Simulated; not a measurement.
# Cr2O4, a composed functional: a self-consistent calculation at fixed positions

Program: an electronic-structure code (development build), plane waves with its own PAW datasets. The cell is a known structure type with other elements put in, at an estimated volume. It was generated, and needn't be a real material.

## Input

Lengths are in Å, energies in eV and positions fractional. Keys for the starting density, mixing and convergence are left out.

```yaml
crystal:
  lattice:
    - [4.491666, 0.0, 0.0]
    - [0.0, 4.439806, 0.0]
    - [0.0, 0.0, 3.096962]
  atoms:
    - { symbol: Cr, position: [0.0, 0.0, 0.0], spin: 3.0 }
    - { symbol: Cr, position: [0.5, 0.5, 0.5], spin: -3.0 }
    - { symbol: O, position: [0.3101, 0.3005, 0.0], spin: 0.0 }
    - { symbol: O, position: [0.6899, 0.6995, 0.0], spin: 0.0 }
    - { symbol: O, position: [0.8101, 0.1995, 0.5], spin: 0.0 }
    - { symbol: O, position: [0.1899, 0.8005, 0.5], spin: 0.0 }
kpoints:
  mp_grid: { grid: [2, 2, 4], shift: [0, 0, 0] }
magnetization:
  spin_polarized: true
scf:
  occupations: { method: methfessel_paxton, width: 0.0891 }
hamiltonian:
  pseudopotentials: { kind: paw }
  xc: { exchange: pbesol, correlation: pbesol, exx: { coeff: 0.08 } }
basis:
  ecutwfc: 420
```

## Result

The hybrid ran on the mesh above. Its free energy and density were then corrected to a 4×4×6 mesh, by adding the change that a PBEsol run showed between the two meshes.

- Free energy: -8949.4225 eV per cell, -1491.5704 eV per atom (its zero depends on the PAW datasets)
- Valence electrons: 52
- k-points at the start of the run: 12
- Spin: collinear
- Total spin moment of the cell: about 4.0 μB

Electrons near each atom are the smooth valence density's integral over a sphere (radii in Å: Cr 1.40, O 0.95). The spheres may overlap, only waves up to 11 Å⁻¹ are summed, and the values aren't ionic charges. The spin moments are the program's own, from other spheres that don't overlap.

| Atom | Electrons | Spin moment, μB |
|---|---|---|
| Cr 1 | 14.14 | 1.88 |
| Cr 2 | 14.14 | 1.91 |
| O 3 | 5.65 | -0.16 |
| O 4 | 5.65 | -0.16 |
| O 5 | 5.66 | -0.15 |
| O 6 | 5.66 | -0.15 |

Long-wave Fourier components of the smooth valence density, as its integral over the cell times exp(-iG·r), in electrons:

| h k l | d, Å | Re | Im |
|---|---|---|---|
| 1 1 0 | 3.158 | 21.0 | 0.00 |
| 1 -1 0 | 3.158 | 21.0 | 0.00 |
| 1 0 1 | 2.550 | 10.5 | 0.00 |
| 1 0 -1 | 2.550 | 10.5 | 0.00 |
| 0 1 1 | 2.540 | 11.4 | 0.00 |
| 0 1 -1 | 2.540 | 11.4 | 0.00 |
| 2 0 0 | 2.246 | 4.71 | 0.00 |
| 0 2 0 | 2.220 | 3.64 | 0.00 |
| 1 1 1 | 2.211 | -12.0 | 0.00 |
| 1 1 -1 | 2.211 | -12.0 | 0.00 |
| 1 -1 1 | 2.211 | 12.0 | 0.00 |
| 1 -1 -1 | 2.211 | 12.0 | 0.00 |
| 2 1 0 | 2.004 | 7.80 | 0.00 |
| 2 -1 0 | 2.004 | -7.81 | 0.00 |

This state isn't known to be the ground state.
